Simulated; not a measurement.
# Os2O4, r2SCAN +U: a self-consistent calculation at fixed positions

Program: an electronic-structure code (development build), plane waves with its own PAW datasets. The cell is a known structure type with other elements put in, at an estimated volume. It was generated, and needn't be a real material.

## Input

Lengths are in Å, energies in eV and positions fractional. Keys for the starting density, mixing and convergence are left out.

```yaml
crystal:
  lattice:
    - [4.7103021, 0.0, 0.0]
    - [0.0, 4.7103021, 0.0]
    - [0.0, 0.0, 3.09632498]
  atoms:
    - { symbol: Os, position: [0.0, 0.0, 0.0], spin: 4.0 }
    - { symbol: Os, position: [0.5, 0.5, 0.5], spin: 4.0 }
    - { symbol: O, position: [0.304, 0.304, 0.0] }
    - { symbol: O, position: [0.696, 0.696, 0.0] }
    - { symbol: O, position: [0.804, 0.196, 0.5] }
    - { symbol: O, position: [0.196, 0.804, 0.5] }
kpoints:
  mp_grid: { grid: [4, 4, 6], shift: [0.5, 0.5, 0.0] }
magnetization:
  spin_polarized: true
scf:
  occupations: { method: fermi_dirac, width: 0.0277 }
hamiltonian:
  pseudopotentials: { kind: paw }
  xc: r2scan
  hubbard:
    projectors: all-electron-ortho-atomic
    sites: [{ species: Os, l: d, u_eff: 2.45 }]
basis:
  ecutwfc: 500
```

## Result

- Free energy: -25061.3447 eV per cell, -4176.8908 eV per atom (its zero depends on the PAW datasets)
- Energy extrapolated to zero smearing: -25061.3447 eV per cell
- Valence electrons: 56
- k-points at the start of the run: 48 (the crystal's symmetry wasn't imposed)
- Spin: collinear
- Total spin moment of the cell: about 0.0 μB

Electrons near each atom are the smooth valence density's integral over a sphere (radii in Å: Os 1.40, O 0.95). The spheres may overlap, only waves up to 11 Å⁻¹ are summed, and the values aren't ionic charges. The spin moments are the program's own, from other spheres that don't overlap.

| Atom | Electrons | Spin moment, μB |
|---|---|---|
| Os 1 | 15.07 | -0.99 |
| Os 2 | 15.07 | 0.99 |
| O 3 | 5.79 | 0.03 |
| O 4 | 5.79 | 0.03 |
| O 5 | 5.79 | -0.03 |
| O 6 | 5.79 | -0.03 |

Long-wave Fourier components of the smooth valence density, as its integral over the cell times exp(-iG·r), in electrons:

| h k l | d, Å | Re | Im |
|---|---|---|---|
| 1 1 0 | 3.331 | 21.6 | 0.00 |
| 1 -1 0 | 3.331 | 21.6 | 0.00 |
| 0 1 1 | 2.587 | 9.84 | 0.00 |
| 0 1 -1 | 2.587 | 9.84 | 0.00 |
| 1 0 1 | 2.587 | 9.84 | 0.00 |
| 1 0 -1 | 2.587 | 9.84 | 0.00 |
| 0 2 0 | 2.355 | 2.15 | 0.00 |
| 2 0 0 | 2.355 | 2.15 | 0.00 |
| 1 1 1 | 2.268 | -12.4 | 0.00 |
| 1 1 -1 | 2.268 | -12.4 | 0.00 |
| 1 -1 1 | 2.268 | 12.4 | 0.00 |
| 1 -1 -1 | 2.268 | 12.4 | 0.00 |
| 1 2 0 | 2.107 | 7.87 | 0.00 |
| 1 -2 0 | 2.107 | -7.87 | 0.00 |

This state isn't known to be the ground state.
